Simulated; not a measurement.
# Zr2S6, a composed functional: a self-consistent calculation at fixed positions

Program: an electronic-structure code (development build), plane waves with its own PAW datasets. The cell is a known structure type with other elements put in, then strained and with its atoms displaced. It was generated, and needn't be a real material.

## Input

Lengths are in Å, energies in eV and positions fractional. Keys for the starting density, mixing and convergence are left out.

```yaml
crystal:
  lattice:
    - [4.803138, 0.016307, 0.052835]
    - [0.011136, 3.383865, -0.040168]
    - [-1.033089, -0.106905, 8.366846]
  atoms:
    - { symbol: Zr, position: [0.292169, 0.255843, 0.150875] }
    - { symbol: Zr, position: [0.709509, 0.761848, 0.849694] }
    - { symbol: S, position: [0.456112, 0.249317, 0.681827] }
    - { symbol: S, position: [0.529091, 0.748616, 0.321694] }
    - { symbol: S, position: [0.758163, 0.25963, 0.049654] }
    - { symbol: S, position: [0.240578, 0.755445, 0.94853] }
    - { symbol: S, position: [0.883195, 0.259669, 0.676395] }
    - { symbol: S, position: [0.104862, 0.746246, 0.327629] }
kpoints:
  mp_grid: { grid: [2, 4, 1], shift: [0, 0, 0] }
magnetization:
  spin_polarized: false
scf:
  occupations: { method: fermi_dirac }
hamiltonian:
  pseudopotentials: { kind: paw }
  xc: { preset: r2scan0, exx: 0.252 }
basis:
  ecutwfc: 500
```

## Result

The hybrid ran on the mesh above. Its free energy and density were then corrected to a 4×5×2 mesh, by adding the change that an r2SCAN run showed between the two meshes.

- Free energy: -13831.0120 eV per cell, -1728.8765 eV per atom (its zero depends on the PAW datasets)
- Valence electrons: 60
- k-points at the start of the run: 6
- Spin: not polarised

Electrons near each atom are the smooth valence density's integral over a sphere (radii in Å: Zr 1.40, S 1.32). The spheres may overlap, only waves up to 11 Å⁻¹ are summed, and the values aren't ionic charges.

| Atom | Electrons |
|---|---|
| Zr 1 | 10.58 |
| Zr 2 | 10.62 |
| S 3 | 5.66 |
| S 4 | 5.70 |
| S 5 | 5.82 |
| S 6 | 5.81 |
| S 7 | 5.65 |
| S 8 | 5.63 |

Long-wave Fourier components of the smooth valence density, as its integral over the cell times exp(-iG·r), in electrons:

| h k l | d, Å | Re | Im |
|---|---|---|---|
| 0 0 1 | 8.376 | 13.3 | 0.15 |
| 1 0 0 | 4.773 | -5.78 | -0.11 |
| 1 0 -1 | 4.362 | 11.8 | 0.17 |
| 0 0 2 | 4.188 | -8.08 | 0.32 |
| 1 0 1 | 3.962 | -14.0 | 0.12 |
| 0 1 0 | 3.383 | -0.10 | 0.00 |
| 1 0 -2 | 3.338 | 8.84 | -0.03 |
| 0 1 -1 | 3.164 | 2.09 | -0.71 |
| 0 1 1 | 3.111 | -1.75 | 0.48 |
| 1 0 2 | 2.987 | -3.71 | 0.18 |
| 0 0 3 | 2.792 | 0.98 | -0.20 |
| 1 1 0 | 2.765 | -3.80 | 0.44 |
| 1 -1 0 | 2.755 | 3.44 | 0.16 |
| 1 1 -1 | 2.694 | -3.56 | 0.40 |

This state isn't known to be the ground state.
